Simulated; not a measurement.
# ErV2O8K3, a composed functional: a self-consistent calculation at fixed positions

Program: an electronic-structure code (development build), plane waves with its own PAW datasets. The cell matches entry 4331327 of the Crystallography Open Database, at 1.000 times its volume per atom.

## Input

Lengths are in Å, energies in eV and positions fractional. Keys for the starting density, mixing and convergence are left out.

```yaml
crystal:
  lattice:
    - [5.8798, 0.0, 0.0]
    - [-2.9399, 5.09206, 0.0]
    - [0.0, 0.0, 7.6035]
  atoms:
    - { symbol: Er, position: [0.0, 0.0, 0.5] }
    - { symbol: V, position: [0.6667, 0.3333, 0.7479] }
    - { symbol: V, position: [0.3333, 0.6667, 0.2521] }
    - { symbol: O, position: [0.6667, 0.3333, 0.9581] }
    - { symbol: O, position: [0.3333, 0.6667, 0.0419] }
    - { symbol: O, position: [0.3506, 0.1753, 0.6723] }
    - { symbol: O, position: [0.8247, 0.1753, 0.6723] }
    - { symbol: O, position: [0.8247, 0.6494, 0.6723] }
    - { symbol: O, position: [0.1753, 0.3506, 0.3277] }
    - { symbol: O, position: [0.1753, 0.8247, 0.3277] }
    - { symbol: O, position: [0.6494, 0.8247, 0.3277] }
    - { symbol: K, position: [0.6667, 0.3333, 0.2941] }
    - { symbol: K, position: [0.3333, 0.6667, 0.7059] }
    - { symbol: K, position: [0.0, 0.0, 0.0] }
kpoints:
  mp_grid: { grid: [4, 4, 3], shift: [0.0, 0.0, 0.0] }
magnetization:
  spin_polarized: false
scf:
  occupations: { method: fermi_dirac }
  lower_state_search: "off"
hamiltonian:
  pseudopotentials: { kind: paw }
  xc: { exchange: { rpbe: 0.11, b88: 0.89 }, correlation: vwn5 }
basis:
  ecutwfc: 420
```

## Result

- Free energy: -27399.1965 eV per cell, -1957.0855 eV per atom (its zero depends on the PAW datasets)
- Energy extrapolated to zero smearing: -27398.8770 eV per cell
- Valence electrons: 123
- k-points at the start of the run: 17
- Spin: not polarised

Electrons near each atom are the smooth valence density's integral over a sphere (radii in Å: Er 1.40, V 1.40, O 0.95, K 1.40). The spheres may overlap, only waves up to 11 Å⁻¹ are summed, and the values aren't ionic charges.

| Atom | Electrons |
|---|---|
| Er 1 | 20.16 |
| V 2 | 15.35 |
| V 3 | 15.35 |
| O 4 | 5.80 |
| O 5 | 5.80 |
| O 6 | 5.79 |
| O 7 | 5.79 |
| O 8 | 5.79 |
| O 9 | 5.79 |
| O 10 | 5.79 |
| O 11 | 5.79 |
| K 12 | 7.86 |
| K 13 | 7.86 |
| K 14 | 7.80 |

Long-wave Fourier components of the smooth valence density, as its integral over the cell times exp(-iG·r), in electrons:

| h k l | d, Å | Re | Im |
|---|---|---|---|
| 0 0 1 | 7.604 | -22.0 | 0.00 |
| 0 1 0 | 5.092 | 5.65 | 0.00 |
| 1 0 0 | 5.092 | 5.65 | 0.00 |
| 1 -1 0 | 5.092 | 5.63 | 0.00 |
| 0 1 1 | 4.231 | 2.40 | 0.00 |
| 0 1 -1 | 4.231 | -33.7 | 0.00 |
| 1 0 1 | 4.231 | -33.7 | 0.00 |
| 1 0 -1 | 4.231 | 2.40 | 0.00 |
| 1 -1 1 | 4.231 | 2.39 | 0.00 |
| 1 -1 -1 | 4.231 | -33.7 | 0.00 |
| 0 0 2 | 3.802 | -15.0 | 0.00 |
| 0 1 2 | 3.046 | 27.6 | 0.00 |
| 0 1 -2 | 3.046 | 25.9 | 0.00 |
| 1 0 2 | 3.046 | 25.9 | 0.00 |

This state isn't known to be the ground state.
